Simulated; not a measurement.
# Ta2O5, PBE with spin-orbit coupling: a self-consistent calculation at fixed positions

Program: an electronic-structure code (development build), plane waves with its own PAW datasets. The cell is strained, with displaced atoms. It was generated, and needn't be a real material.

## Input

Lengths are in Å, energies in eV and positions fractional. Keys for the starting density, mixing and convergence are left out.

```yaml
crystal:
  lattice:
    - [2.64489399, 2.38260487, -0.02437365]
    - [2.64439772, -2.38205304, 0.00881532]
    - [1.86720165, 0.03946646, -5.78800468]
  atoms:
    - { symbol: Ta, position: [0.24504383, 0.26131792, 0.71006364] }
    - { symbol: Ta, position: [0.7967397, 0.78622337, 0.26554729] }
    - { symbol: O, position: [0.34881855, 0.07807175, 0.0755956] }
    - { symbol: O, position: [0.00866394, 0.65110936, 0.91496102] }
    - { symbol: O, position: [0.77391438, 0.43499472, 0.67847615] }
    - { symbol: O, position: [0.61120922, 0.22858255, 0.3212455] }
    - { symbol: O, position: [0.20950903, 0.78923535, 0.49934223] }
kpoints:
  mp_grid: { grid: [5, 5, 3], shift: [0.0, 0.0, 0.5] }
magnetization:
  noncollinear: true
  spin_orbit: true
scf:
  occupations: { method: fermi_dirac }
hamiltonian:
  pseudopotentials: { kind: paw_fr }
  xc: pbe
basis:
  ecutwfc: 420
```

## Result

- Free energy: -22746.9993 eV per cell, -3249.5713 eV per atom (its zero depends on the PAW datasets)
- Energy extrapolated to zero smearing: -22746.9964 eV per cell
- Valence electrons: 56
- k-points at the start of the run: 38
- Spin: spinor wavefunctions, with every site's spin moment under 0.01 μB

Electrons near each atom are the smooth valence density's integral over a sphere (radii in Å: Ta 1.40, O 0.95). The spheres may overlap, only waves up to 11 Å⁻¹ are summed, and the values aren't ionic charges.

| Atom | Electrons |
|---|---|
| Ta 1 | 11.83 |
| Ta 2 | 11.73 |
| O 3 | 5.63 |
| O 4 | 5.68 |
| O 5 | 5.95 |
| O 6 | 5.97 |
| O 7 | 5.79 |

Long-wave Fourier components of the smooth valence density, as its integral over the cell times exp(-iG·r), in electrons:

| h k l | d, Å | Re | Im |
|---|---|---|---|
| 0 0 1 | 5.782 | -4.07 | 0.00 |
| 0 1 0 | 3.466 | -0.04 | -0.52 |
| 1 0 0 | 3.452 | 2.60 | -1.33 |
| 1 0 1 | 3.305 | 11.9 | 4.42 |
| 0 1 1 | 3.282 | 9.84 | -9.23 |
| 0 0 2 | 2.891 | -7.78 | -1.44 |
| 0 1 -1 | 2.737 | -4.71 | 9.31 |
| 1 0 -1 | 2.710 | -6.91 | -6.59 |
| 1 1 1 | 2.622 | -2.34 | 0.17 |
| 1 1 0 | 2.514 | -8.01 | 3.88 |
| 1 0 2 | 2.508 | -3.41 | -7.57 |
| 0 1 2 | 2.482 | -3.06 | 6.27 |
| 1 -1 0 | 2.382 | -1.42 | -13.9 |
| 1 1 2 | 2.279 | -2.68 | 1.60 |

This state isn't known to be the ground state.
